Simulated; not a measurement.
# NiCl6Cd, PBE: a self-consistent calculation at fixed positions

Program: an electronic-structure code (development build), plane waves with its own PAW datasets. The cell is a known structure type with other elements put in, at an estimated volume. It was generated, and needn't be a real material.

## Input

Lengths are in Å, energies in eV and positions fractional. Keys for the starting density, mixing and convergence are left out.

```yaml
crystal:
  lattice:
    - [6.352627, 0.0, 0.0]
    - [-3.176313, 5.501542, 0.0]
    - [-3.176313, 1.833847, 5.875858]
  atoms:
    - { symbol: Ni, position: [0.5, 0.5, 0.5] }
    - { symbol: Cl, position: [0.242, 0.118, 0.751] }
    - { symbol: Cl, position: [0.882, 0.373, 0.751] }
    - { symbol: Cl, position: [0.627, 0.758, 0.751] }
    - { symbol: Cl, position: [0.758, 0.882, 0.249] }
    - { symbol: Cl, position: [0.118, 0.627, 0.249] }
    - { symbol: Cl, position: [0.373, 0.242, 0.249] }
    - { symbol: Cd, position: [0.0, 0.0, 0.0] }
kpoints:
  mp_grid: { grid: [4, 4, 3], shift: [0.0, 0.0, 0.0] }
magnetization:
  spin_polarized: false
scf:
  occupations: { method: gaussian, width: 0.1586 }
  lower_state_search: "off"
hamiltonian:
  pseudopotentials: { kind: paw }
  xc: pbe
basis:
  ecutwfc: 420
```

## Result

- Free energy: -20573.5100 eV per cell, -2571.6888 eV per atom (its zero depends on the PAW datasets)
- Energy extrapolated to zero smearing: -20573.4749 eV per cell
- Valence electrons: 80
- k-points at the start of the run: 26
- Spin: not polarised

Electrons near each atom are the smooth valence density's integral over a sphere (radii in Å: Ni 1.38, Cl 1.28, Cd 1.40). The spheres may overlap, only waves up to 11 Å⁻¹ are summed, and the values aren't ionic charges.

| Atom | Electrons |
|---|---|
| Ni 1 | 16.98 |
| Cl 2 | 6.12 |
| Cl 3 | 6.12 |
| Cl 4 | 6.12 |
| Cl 5 | 6.12 |
| Cl 6 | 6.12 |
| Cl 7 | 6.12 |
| Cd 8 | 18.90 |

Long-wave Fourier components of the smooth valence density, as its integral over the cell times exp(-iG·r), in electrons:

| h k l | d, Å | Re | Im |
|---|---|---|---|
| 0 0 1 | 5.876 | 1.46 | 0.00 |
| 0 1 0 | 5.252 | 2.10 | 0.00 |
| 1 -1 -1 | 5.252 | 2.11 | 0.00 |
| 1 0 0 | 5.252 | 2.10 | 0.00 |
| 0 1 1 | 4.667 | 36.0 | 0.00 |
| 1 0 -1 | 4.667 | 36.0 | 0.00 |
| 1 -1 0 | 4.667 | 36.0 | 0.00 |
| 0 1 -1 | 3.439 | 25.3 | 0.00 |
| 1 -1 -2 | 3.439 | 25.3 | 0.00 |
| 1 0 1 | 3.439 | 25.3 | 0.00 |
| 1 -2 -1 | 3.176 | 17.1 | 0.00 |
| 1 1 0 | 3.176 | 17.1 | 0.00 |
| 2 -1 -1 | 3.176 | 17.1 | 0.00 |
| 0 1 2 | 2.968 | -0.63 | 0.00 |

This state isn't known to be the ground state.
